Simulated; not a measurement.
# CAs, a composed functional: a self-consistent calculation at fixed positions

Program: an electronic-structure code (development build), plane waves with its own PAW datasets. The cell is a known structure type with other elements put in, then strained and with its atoms displaced. It was generated, and needn't be a real material.

## Input

Lengths are in Å, energies in eV and positions fractional. Keys for the starting density, mixing and convergence are left out.

```yaml
crystal:
  lattice:
    - [-0.011634, 2.582, 2.620126]
    - [2.605942, -0.021573, 2.630065]
    - [2.591206, 2.577204, -0.006837]
  atoms:
    - { symbol: C, position: [0.037582, 0.029783, 0.991438] }
    - { symbol: As, position: [0.237665, 0.246889, 0.261628] }
kpoints:
  mp_grid: { grid: [6, 6, 6], shift: [0.5, 0.0, 0.0] }
magnetization:
  spin_polarized: false
scf:
  occupations: { method: fermi_dirac }
  lower_state_search: "off"
hamiltonian:
  pseudopotentials: { kind: paw }
  xc: { exchange: { rpw86: 0.46, slater: 0.54 }, correlation: lda }
basis:
  ecutwfc: 420
```

## Result

- Free energy: -5090.7655 eV per cell, -2545.3828 eV per atom (its zero depends on the PAW datasets)
- Energy extrapolated to zero smearing: -5090.7504 eV per cell
- Valence electrons: 19
- k-points at the start of the run: 108
- Spin: not polarised

Electrons near each atom are the smooth valence density's integral over a sphere (radii in Å: C 1.06, As 1.40). The spheres may overlap, only waves up to 11 Å⁻¹ are summed, and the values aren't ionic charges.

| Atom | Electrons |
|---|---|
| C 1 | 3.46 |
| As 2 | 13.94 |

Long-wave Fourier components of the smooth valence density, as its integral over the cell times exp(-iG·r), in electrons:

| h k l | d, Å | Re | Im |
|---|---|---|---|
| 0 1 0 | 3.029 | 2.50 | -10.4 |
| 1 0 0 | 3.014 | 3.05 | -10.5 |
| 0 0 1 | 3.006 | 1.64 | -9.85 |
| 1 1 1 | 2.995 | 1.98 | 9.12 |
| 1 1 0 | 2.628 | -7.30 | -1.66 |
| 0 1 1 | 2.604 | -7.14 | 0.24 |
| 1 0 1 | 2.590 | -7.15 | -0.39 |
| 1 2 1 | 1.851 | 7.39 | -0.21 |
| 0 1 -1 | 1.851 | 7.48 | 0.39 |
| 1 0 -1 | 1.849 | 7.41 | 0.73 |
| 1 -1 0 | 1.846 | 7.50 | 0.34 |
| 2 1 1 | 1.839 | 7.26 | 0.15 |
| 1 1 2 | 1.827 | 7.34 | -0.60 |
| 1 2 0 | 1.586 | -0.28 | 5.14 |

This state isn't known to be the ground state.
